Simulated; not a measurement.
# Ru3In3Gd3, PBE: a self-consistent calculation at fixed positions

Program: an electronic-structure code (development build), plane waves with its own PAW datasets. The cell is disordered. It was generated, and needn't be a real material.

## Input

Lengths are in Å, energies in eV and positions fractional. Keys for the starting density, mixing and convergence are left out.

```yaml
crystal:
  lattice:
    - [5.070603, -0.363624, -0.358491]
    - [0.065672, 5.424577, 0.302445]
    - [0.792461, -0.775025, 7.116638]
  atoms:
    - { symbol: Ru, position: [0.579422, 0.556005, 0.931218] }
    - { symbol: Ru, position: [0.6084, 0.862965, 0.5567] }
    - { symbol: Ru, position: [0.45949, 0.033071, 0.063299] }
    - { symbol: In, position: [0.804103, 0.781978, 0.218052] }
    - { symbol: In, position: [0.432778, 0.421377, 0.349567] }
    - { symbol: In, position: [0.178909, 0.990831, 0.413034] }
    - { symbol: Gd, position: [0.053548, 0.883124, 0.799768] }
    - { symbol: Gd, position: [0.862817, 0.369218, 0.592737] }
    - { symbol: Gd, position: [0.971527, 0.287219, 0.135682] }
kpoints:
  mp_grid: { grid: [4, 4, 3], shift: [0.0, 0.5, 0.5] }
magnetization:
  spin_polarized: false
scf:
  occupations: { method: fermi_dirac }
  lower_state_search: "off"
hamiltonian:
  pseudopotentials: { kind: paw }
  xc: pbe
basis:
  ecutwfc: 420
```

## Result

- Free energy: -62401.9367 eV per cell, -6933.5485 eV per atom (its zero depends on the PAW datasets)
- Energy extrapolated to zero smearing: -62400.7425 eV per cell
- Valence electrons: 141
- k-points at the start of the run: 24
- Spin: not polarised

Electrons near each atom are the smooth valence density's integral over a sphere (radii in Å: Ru 1.40, In 1.40, Gd 1.40). The spheres may overlap, only waves up to 11 Å⁻¹ are summed, and the values aren't ionic charges.

| Atom | Electrons |
|---|---|
| Ru 1 | 14.91 |
| Ru 2 | 15.06 |
| Ru 3 | 15.03 |
| In 4 | 11.93 |
| In 5 | 11.71 |
| In 6 | 11.88 |
| Gd 7 | 15.96 |
| Gd 8 | 16.01 |
| Gd 9 | 16.11 |

Long-wave Fourier components of the smooth valence density, as its integral over the cell times exp(-iG·r), in electrons:

| h k l | d, Å | Re | Im |
|---|---|---|---|
| 0 0 1 | 7.186 | 0.70 | -9.29 |
| 0 1 0 | 5.416 | 10.3 | 2.89 |
| 1 0 0 | 5.081 | 0.83 | 16.4 |
| 0 1 -1 | 4.429 | 12.2 | -0.88 |
| 1 0 1 | 4.239 | -9.19 | 3.90 |
| 0 1 1 | 4.228 | -14.4 | -0.78 |
| 1 0 -1 | 4.064 | 0.46 | -6.60 |
| 1 -1 0 | 3.824 | 10.7 | -5.65 |
| 1 1 0 | 3.598 | -0.97 | -26.6 |
| 0 0 2 | 3.593 | 10.2 | -10.3 |
| 1 -1 1 | 3.474 | 11.0 | -11.3 |
| 1 -1 -1 | 3.285 | -3.98 | 0.98 |
| 1 1 -1 | 3.218 | -2.52 | -14.3 |
| 1 1 1 | 3.217 | 3.09 | 15.6 |

This state isn't known to be the ground state.
